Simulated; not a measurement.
# Pt12Y4, a composed functional: a self-consistent calculation at fixed positions

Program: an electronic-structure code (development build), plane waves with its own PAW datasets. The cell is a slab in vacuum. It was generated, and needn't be a real material.

## Input

Lengths are in Å, energies in eV and positions fractional. Keys for the starting density, mixing and convergence are left out.

```yaml
crystal:
  lattice:
    - [4.119021, 0.0, 0.0]
    - [-0.021779, 5.986982, 0.0]
    - [0.0, 0.0, 21.028674]
  atoms:
    - { symbol: Pt, position: [0.966061, 0.109092, 0.111376] }
    - { symbol: Pt, position: [0.005351, 0.643228, 0.234715] }
    - { symbol: Pt, position: [0.975916, 0.12273, 0.378957] }
    - { symbol: Pt, position: [0.920127, 0.631015, 0.525013] }
    - { symbol: Pt, position: [0.458047, 0.839857, 0.033649] }
    - { symbol: Pt, position: [0.497232, 0.341392, 0.176121] }
    - { symbol: Pt, position: [0.481265, 0.876484, 0.318849] }
    - { symbol: Pt, position: [0.42137, 0.354009, 0.460545] }
    - { symbol: Pt, position: [0.518661, 0.418495, 0.03728] }
    - { symbol: Pt, position: [0.436278, 0.880245, 0.172036] }
    - { symbol: Pt, position: [0.446955, 0.421487, 0.308514] }
    - { symbol: Pt, position: [0.475433, 0.856446, 0.447152] }
    - { symbol: "Y", position: [0.966573, 0.600504, 0.109585] }
    - { symbol: "Y", position: [0.006346, 0.11714, 0.243936] }
    - { symbol: "Y", position: [0.936075, 0.598599, 0.380045] }
    - { symbol: "Y", position: [0.936106, 0.100333, 0.526313] }
kpoints:
  mp_grid: { grid: [5, 3, 1], shift: [0.0, 0.0, 0.0] }
magnetization:
  spin_polarized: false
scf:
  occupations: { method: gaussian, width: 0.212 }
  lower_state_search: "off"
hamiltonian:
  pseudopotentials: { kind: paw }
  xc: { exchange: r2scan, correlation: pbesol }
basis:
  ecutwfc: 500
```

## Result

- Free energy: -166078.4589 eV per cell, -10379.9037 eV per atom (its zero depends on the PAW datasets)
- Energy extrapolated to zero smearing: -166078.3442 eV per cell
- Valence electrons: 260
- k-points at the start of the run: 8
- Spin: not polarised

Electrons near each atom are the smooth valence density's integral over a sphere (radii in Å: Pt 1.40, Y 1.40). The spheres may overlap, only waves up to 11 Å⁻¹ are summed, and the values aren't ionic charges.

| Atom | Electrons |
|---|---|
| Pt 1 | 16.96 |
| Pt 2 | 17.09 |
| Pt 3 | 16.98 |
| Pt 4 | 16.86 |
| Pt 5 | 16.85 |
| Pt 6 | 17.07 |
| Pt 7 | 17.05 |
| Pt 8 | 16.92 |
| Pt 9 | 16.95 |
| Pt 10 | 17.10 |
| Pt 11 | 17.06 |
| Pt 12 | 16.98 |
| Y 13 | 9.11 |
| Y 14 | 9.09 |
| Y 15 | 9.03 |
| Y 16 | 8.80 |

Long-wave Fourier components of the smooth valence density, as its integral over the cell times exp(-iG·r), in electrons:

| h k l | d, Å | Re | Im |
|---|---|---|---|
| 0 0 1 | 21.029 | -21.8 | -144 |
| 0 0 2 | 10.514 | 21.4 | -11.6 |
| 0 0 3 | 7.010 | -21.9 | -33.9 |
| 0 1 0 | 5.987 | -2.75 | 8.95 |
| 0 1 1 | 5.758 | 1.54 | -4.59 |
| 0 1 -1 | 5.758 | 0.03 | 1.06 |
| 0 0 4 | 5.257 | 16.0 | -10.3 |
| 0 1 2 | 5.203 | -2.60 | 5.65 |
| 0 1 -2 | 5.203 | -3.61 | 0.68 |
| 0 1 3 | 4.553 | -11.5 | -10.1 |
| 0 1 -3 | 4.553 | 10.0 | 16.2 |
| 0 0 5 | 4.206 | -7.26 | -4.77 |
| 1 0 0 | 4.119 | -25.6 | -4.44 |
| 1 0 1 | 4.042 | -27.7 | 13.0 |

This state isn't known to be the ground state.
